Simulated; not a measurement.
# CaF6Ti, PBE: a self-consistent calculation at fixed positions

Program: an electronic-structure code (development build), plane waves with its own PAW datasets. The cell is disordered. It was generated, and needn't be a real material.

## Input

Lengths are in Å, energies in eV and positions fractional. Keys for the starting density, mixing and convergence are left out.

```yaml
crystal:
  lattice:
    - [5.655141, -0.617399, -0.644335]
    - [-0.070932, 5.154889, 0.974338]
    - [0.485296, 0.529172, 5.234903]
  atoms:
    - { symbol: Ca, position: [0.181293, 0.84604, 0.896334] }
    - { symbol: F, position: [0.040128, 0.038375, 0.337087] }
    - { symbol: F, position: [0.398451, 0.803861, 0.413455] }
    - { symbol: F, position: [0.743737, 0.866429, 0.182599] }
    - { symbol: F, position: [0.756904, 0.042033, 0.56243] }
    - { symbol: F, position: [0.386478, 0.207076, 0.27309] }
    - { symbol: F, position: [0.160503, 0.417227, 0.58706] }
    - { symbol: Ti, position: [0.635388, 0.436227, 0.788097] }
kpoints:
  mp_grid: { grid: [3, 4, 4], shift: [0.0, 0.0, 0.0] }
magnetization:
  spin_polarized: false
scf:
  occupations: { method: fermi_dirac }
  lower_state_search: "off"
hamiltonian:
  pseudopotentials: { kind: paw }
  xc: pbe
basis:
  ecutwfc: 420
```

## Result

- Free energy: -9157.4317 eV per cell, -1144.6790 eV per atom (its zero depends on the PAW datasets)
- Energy extrapolated to zero smearing: -9157.2047 eV per cell
- Valence electrons: 64
- k-points at the start of the run: 26
- Spin: not polarised

Electrons near each atom are the smooth valence density's integral over a sphere (radii in Å: Ca 1.40, F 0.96, Ti 1.40). The spheres may overlap, only waves up to 11 Å⁻¹ are summed, and the values aren't ionic charges.

| Atom | Electrons |
|---|---|
| Ca 1 | 8.08 |
| F 2 | 6.47 |
| F 3 | 6.51 |
| F 4 | 6.51 |
| F 5 | 6.51 |
| F 6 | 6.48 |
| F 7 | 6.53 |
| Ti 8 | 10.02 |

Long-wave Fourier components of the smooth valence density, as its integral over the cell times exp(-iG·r), in electrons:

| h k l | d, Å | Re | Im |
|---|---|---|---|
| 1 0 0 | 5.668 | -3.53 | -2.07 |
| 0 0 1 | 5.071 | -10.8 | -1.81 |
| 0 1 0 | 4.988 | 10.8 | 0.69 |
| 0 1 1 | 4.189 | -0.83 | -11.2 |
| 1 -1 0 | 4.028 | 5.85 | 0.68 |
| 1 0 1 | 3.795 | -4.12 | 3.05 |
| 1 0 -1 | 3.764 | 3.14 | 2.12 |
| 1 -1 -1 | 3.558 | -3.20 | -7.84 |
| 1 1 0 | 3.514 | 7.27 | 2.64 |
| 1 1 1 | 3.207 | 5.27 | 9.84 |
| 0 1 -1 | 3.143 | -4.86 | 20.9 |
| 1 -1 1 | 2.862 | 6.57 | -22.9 |
| 2 0 0 | 2.834 | -10.2 | -8.02 |
| 1 1 -1 | 2.648 | 1.78 | -11.6 |

This state isn't known to be the ground state.
